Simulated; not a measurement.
# Se4Ag2In2, PBE: a self-consistent calculation at fixed positions

Program: an electronic-structure code (development build), plane waves with its own PAW datasets. The cell is a known structure type with other elements put in, at an estimated volume. It was generated, and needn't be a real material.

## Input

Lengths are in Å, energies in eV and positions fractional. Keys for the starting density, mixing and convergence are left out.

```yaml
crystal:
  lattice:
    - [0.0, 6.032779, 0.0]
    - [6.032779, 0.0, 0.0]
    - [3.01639, 3.01639, -5.793169]
  atoms:
    - { symbol: Se, position: [0.375, 0.375, 0.75] }
    - { symbol: Se, position: [0.625, 0.125, 0.25] }
    - { symbol: Se, position: [0.875, 0.875, 0.75] }
    - { symbol: Se, position: [0.125, 0.625, 0.25] }
    - { symbol: Ag, position: [0.0, 0.0, 0.0] }
    - { symbol: Ag, position: [0.75, 0.25, 0.5] }
    - { symbol: In, position: [0.5, 0.5, 0.0] }
    - { symbol: In, position: [0.25, 0.75, 0.5] }
kpoints:
  mp_grid: { grid: [4, 4, 3], shift: [0.5, 0.5, 0.5] }
magnetization:
  spin_polarized: false
scf:
  occupations: { method: fermi_dirac }
  lower_state_search: "off"
hamiltonian:
  pseudopotentials: { kind: paw }
  xc: pbe
basis:
  ecutwfc: 420
```

## Result

- Free energy: -48256.1928 eV per cell, -6032.0241 eV per atom (its zero depends on the PAW datasets)
- Energy extrapolated to zero smearing: -48256.1921 eV per cell
- Valence electrons: 128
- k-points at the start of the run: 16
- Spin: not polarised

Electrons near each atom are the smooth valence density's integral over a sphere (radii in Å: Se 1.40, Ag 1.40, In 1.40). The spheres may overlap, only waves up to 11 Å⁻¹ are summed, and the values aren't ionic charges.

| Atom | Electrons |
|---|---|
| Se 1 | 15.16 |
| Se 2 | 15.16 |
| Se 3 | 15.16 |
| Se 4 | 15.16 |
| Ag 5 | 18.17 |
| Ag 6 | 18.17 |
| In 7 | 11.55 |
| In 8 | 11.55 |

Long-wave Fourier components of the smooth valence density, as its integral over the cell times exp(-iG·r), in electrons:

| h k l | d, Å | Re | Im |
|---|---|---|---|
| 0 1 0 | 5.351 | 5.96 | -5.96 |
| 1 0 0 | 5.351 | 5.96 | 5.96 |
| 0 1 1 | 5.351 | 5.96 | 5.96 |
| 1 0 1 | 5.351 | 5.96 | -5.96 |
| 1 1 0 | 3.435 | 44.3 | 47.2 |
| 1 -1 1 | 3.435 | 44.3 | 47.2 |
| 1 -1 -1 | 3.435 | 44.3 | -47.2 |
| 1 1 2 | 3.435 | 44.3 | -47.2 |
| 0 1 -1 | 3.253 | 5.39 | 5.39 |
| 1 0 -1 | 3.253 | 5.39 | -5.39 |
| 0 1 2 | 3.253 | 5.39 | -5.39 |
| 1 0 2 | 3.253 | 5.39 | 5.39 |
| 0 2 1 | 3.016 | -3.19 | 0.00 |
| 2 0 1 | 3.016 | -3.19 | 0.00 |

This state isn't known to be the ground state.
